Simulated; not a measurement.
# KNd2S4Hg, PBE: a self-consistent calculation at fixed positions

Program: an electronic-structure code (development build), plane waves with its own PAW datasets. The cell is a known structure type with other elements put in, then strained and with its atoms displaced. It was generated, and needn't be a real material.

## Input

Lengths are in Å, energies in eV and positions fractional. Keys for the starting density, mixing and convergence are left out.

```yaml
crystal:
  lattice:
    - [-3.523821, 3.531276, 4.28798]
    - [3.500581, -3.523383, 4.262573]
    - [3.510453, 3.510015, -4.281539]
  atoms:
    - { symbol: K, position: [0.991931, 0.010488, 0.010948] }
    - { symbol: Nd, position: [0.735182, 0.256333, 0.485475] }
    - { symbol: Nd, position: [0.234821, 0.750001, 0.497439] }
    - { symbol: S, position: [0.85819, 0.444329, 0.995091] }
    - { symbol: S, position: [0.544321, 0.540613, 0.422324] }
    - { symbol: S, position: [0.437457, 0.833831, 0.977313] }
    - { symbol: S, position: [0.133642, 0.135208, 0.590501] }
    - { symbol: Hg, position: [0.480649, 0.500302, 0.978821] }
kpoints:
  mp_grid: { grid: [4, 4, 4], shift: [0.0, 0.0, 0.0] }
magnetization:
  spin_polarized: false
scf:
  occupations: { method: fermi_dirac }
  lower_state_search: "off"
hamiltonian:
  pseudopotentials: { kind: paw }
  xc: pbe
basis:
  ecutwfc: 420
```

## Result

- Free energy: -33626.7950 eV per cell, -4203.3494 eV per atom (its zero depends on the PAW datasets)
- Energy extrapolated to zero smearing: -33626.1185 eV per cell
- Valence electrons: 81
- k-points at the start of the run: 36
- Spin: not polarised

Electrons near each atom are the smooth valence density's integral over a sphere (radii in Å: K 1.40, Nd 1.40, S 1.32, Hg 1.40). The spheres may overlap, only waves up to 11 Å⁻¹ are summed, and the values aren't ionic charges.

| Atom | Electrons |
|---|---|
| K 1 | 7.85 |
| Nd 2 | 11.67 |
| Nd 3 | 11.68 |
| S 4 | 5.43 |
| S 5 | 5.46 |
| S 6 | 5.58 |
| S 7 | 5.50 |
| Hg 8 | 18.83 |

Long-wave Fourier components of the smooth valence density, as its integral over the cell times exp(-iG·r), in electrons:

| h k l | d, Å | Re | Im |
|---|---|---|---|
| 1 0 0 | 5.440 | -12.5 | -2.04 |
| 1 0 -1 | 5.436 | -13.3 | 1.43 |
| 0 1 -1 | 5.431 | -11.1 | 2.54 |
| 0 1 0 | 5.407 | -13.8 | -0.32 |
| 1 -1 0 | 4.978 | 4.78 | 0.85 |
| 0 0 1 | 4.959 | 4.28 | 1.74 |
| 1 1 -1 | 4.275 | -3.13 | -0.85 |
| 1 -1 1 | 3.521 | 22.8 | 6.55 |
| 1 -1 -1 | 3.506 | 24.0 | 2.48 |
| 2 0 -1 | 3.252 | 32.0 | 14.6 |
| 1 1 -2 | 3.242 | 33.3 | -12.0 |
| 0 2 -1 | 3.235 | 31.1 | 6.55 |
| 1 1 0 | 3.234 | 33.8 | -7.90 |
| 2 -1 0 | 2.961 | -5.38 | -6.50 |

This state isn't known to be the ground state.
